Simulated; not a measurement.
# Li4Mn4O8, PBE: a self-consistent calculation at fixed positions

Program: an electronic-structure code (development build), plane waves with its own PAW datasets. The cell matches entry 1514015 of the Crystallography Open Database, at 1.038 times its volume per atom.

## Input

Lengths are in Å, energies in eV and positions fractional. Keys for the starting density, mixing and convergence are left out.

```yaml
crystal:
  lattice:
    - [4.63657755, 0.0, 0.0]
    - [0.0, 5.82672863, 0.0]
    - [0.0, 0.0, 5.69126099]
  atoms:
    - { symbol: Li, position: [0.25, 0.111, 0.125] }
    - { symbol: Li, position: [0.25, 0.111, 0.625] }
    - { symbol: Li, position: [0.75, 0.889, 0.375] }
    - { symbol: Li, position: [0.75, 0.889, 0.875] }
    - { symbol: Mn, position: [0.25, 0.6324, 0.125], spin: 4.5 }
    - { symbol: Mn, position: [0.25, 0.6324, 0.625], spin: -4.5 }
    - { symbol: Mn, position: [0.75, 0.3676, 0.375], spin: 4.5 }
    - { symbol: Mn, position: [0.75, 0.3676, 0.875], spin: -4.5 }
    - { symbol: O, position: [0.75, 0.1406, 0.125] }
    - { symbol: O, position: [0.75, 0.1406, 0.625] }
    - { symbol: O, position: [0.25, 0.8594, 0.375] }
    - { symbol: O, position: [0.25, 0.8594, 0.875] }
    - { symbol: O, position: [0.75, 0.5993, 0.125] }
    - { symbol: O, position: [0.75, 0.5993, 0.625] }
    - { symbol: O, position: [0.25, 0.4007, 0.375] }
    - { symbol: O, position: [0.25, 0.4007, 0.875] }
kpoints:
  mp_grid: { grid: [4, 3, 3], shift: [0.0, 0.0, 0.5] }
magnetization:
  spin_polarized: true
scf:
  occupations: { method: fermi_dirac }
hamiltonian:
  pseudopotentials: { kind: paw }
  xc: pbe
basis:
  ecutwfc: 420
```

## Result

- Free energy: -20963.3868 eV per cell, -1310.2117 eV per atom (its zero depends on the PAW datasets)
- Energy extrapolated to zero smearing: -20963.3743 eV per cell
- Valence electrons: 120
- k-points at the start of the run: 15
- Spin: collinear
- Total spin moment of the cell: about 0.0 μB

Electrons near each atom are the smooth valence density's integral over a sphere (radii in Å: Li 1.40, Mn 1.40, O 0.95). The spheres may overlap, only waves up to 11 Å⁻¹ are summed, and the values aren't ionic charges. The spin moments are the program's own, from other spheres that don't overlap.

| Atom | Electrons | Spin moment, μB |
|---|---|---|
| Li 1 | 3.15 | 0.00 |
| Li 2 | 3.15 | 0.00 |
| Li 3 | 3.15 | 0.00 |
| Li 4 | 3.15 | 0.00 |
| Mn 5 | 14.97 | 3.11 |
| Mn 6 | 14.97 | -3.11 |
| Mn 7 | 14.97 | 3.11 |
| Mn 8 | 14.97 | -3.11 |
| O 9 | 5.69 | 0.00 |
| O 10 | 5.69 | 0.00 |
| O 11 | 5.69 | 0.00 |
| O 12 | 5.69 | 0.00 |
| O 13 | 5.70 | 0.09 |
| O 14 | 5.70 | -0.09 |
| O 15 | 5.70 | 0.09 |
| O 16 | 5.70 | -0.09 |

Long-wave Fourier components of the smooth valence density, as its integral over the cell times exp(-iG·r), in electrons:

| h k l | d, Å | Re | Im |
|---|---|---|---|
| 0 1 0 | 5.827 | -31.9 | 0.00 |
| 1 1 0 | 3.628 | 32.0 | 0.00 |
| 1 -1 0 | 3.628 | -32.0 | 0.00 |
| 0 2 0 | 2.913 | -0.27 | 0.00 |
| 0 1 2 | 2.557 | 20.0 | 0.00 |
| 0 1 -2 | 2.557 | -20.0 | 0.00 |
| 1 2 0 | 2.467 | -12.8 | 0.00 |
| 1 -2 0 | 2.467 | 12.8 | 0.00 |
| 1 0 2 | 2.425 | -11.9 | 0.00 |
| 1 0 -2 | 2.425 | 11.9 | 0.00 |
| 2 0 0 | 2.318 | -69.7 | 0.00 |
| 1 1 2 | 2.239 | 15.2 | 0.00 |
| 1 1 -2 | 2.239 | -15.2 | 0.00 |
| 1 -1 2 | 2.239 | 15.2 | 0.00 |

This state isn't known to be the ground state.
